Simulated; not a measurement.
# Cd2I4, r2SCAN: a self-consistent calculation at fixed positions

Program: an electronic-structure code (development build), plane waves with its own PAW datasets. The cell is strained, with displaced atoms. It was generated, and needn't be a real material.

## Input

Lengths are in Å, energies in eV and positions fractional. Keys for the starting density, mixing and convergence are left out.

```yaml
crystal:
  lattice:
    - [4.275818, 0.004727, 0.001521]
    - [-2.133816, 3.704818, 0.000348]
    - [0.004904, 0.004129, 13.845078]
  atoms:
    - { symbol: Cd, position: [0.302314, 0.704297, 0.000212] }
    - { symbol: Cd, position: [0.705698, 0.387679, 0.514769] }
    - { symbol: I, position: [0.31048, 0.641577, 0.358847] }
    - { symbol: I, position: [0.625212, 0.325155, 0.876736] }
    - { symbol: I, position: [0.06228, 0.026492, 0.618298] }
    - { symbol: I, position: [0.002436, 0.002731, 0.121684] }
kpoints:
  mp_grid: { grid: [5, 5, 2], shift: [0.5, 0.5, 0.0] }
magnetization:
  spin_polarized: false
scf:
  occupations: { method: fermi_dirac }
  lower_state_search: "off"
hamiltonian:
  pseudopotentials: { kind: paw }
  xc: r2scan
basis:
  ecutwfc: 500
```

## Result

- Free energy: -46652.3262 eV per cell, -7775.3877 eV per atom (its zero depends on the PAW datasets)
- Energy extrapolated to zero smearing: -46652.3262 eV per cell
- Valence electrons: 108
- k-points at the start of the run: 26
- Spin: not polarised

Electrons near each atom are the smooth valence density's integral over a sphere (radii in Å: Cd 1.40, I 1.40). The spheres may overlap, only waves up to 11 Å⁻¹ are summed, and the values aren't ionic charges.

| Atom | Electrons |
|---|---|
| Cd 1 | 18.57 |
| Cd 2 | 18.56 |
| I 3 | 15.05 |
| I 4 | 15.11 |
| I 5 | 15.14 |
| I 6 | 15.11 |

Long-wave Fourier components of the smooth valence density, as the integral over the cell of the density times exp(-iG·r), in electrons:

| h k l | d, Å | Re | Im |
|---|---|---|---|
| 0 0 1 | 13.845 | 1.22 | 0.21 |
| 0 0 2 | 6.923 | 35.3 | -3.49 |
| 0 0 3 | 4.615 | 2.73 | 8.46 |
| 1 0 0 | 3.708 | 1.03 | -7.13 |
| 0 1 0 | 3.707 | -5.08 | 1.16 |
| 1 -1 0 | 3.700 | -4.63 | -8.59 |
| 1 0 1 | 3.582 | -16.0 | -16.0 |
| 0 1 1 | 3.582 | 24.1 | 12.7 |
| 1 0 -1 | 3.581 | 9.17 | -8.92 |
| 0 1 -1 | 3.580 | -8.41 | 11.4 |
| 1 -1 1 | 3.575 | 13.6 | 10.6 |
| 1 -1 -1 | 3.575 | -23.5 | 8.73 |
| 0 0 4 | 3.461 | -15.9 | -12.2 |
| 1 0 2 | 3.270 | -6.02 | -29.9 |

This state isn't known to be the ground state.
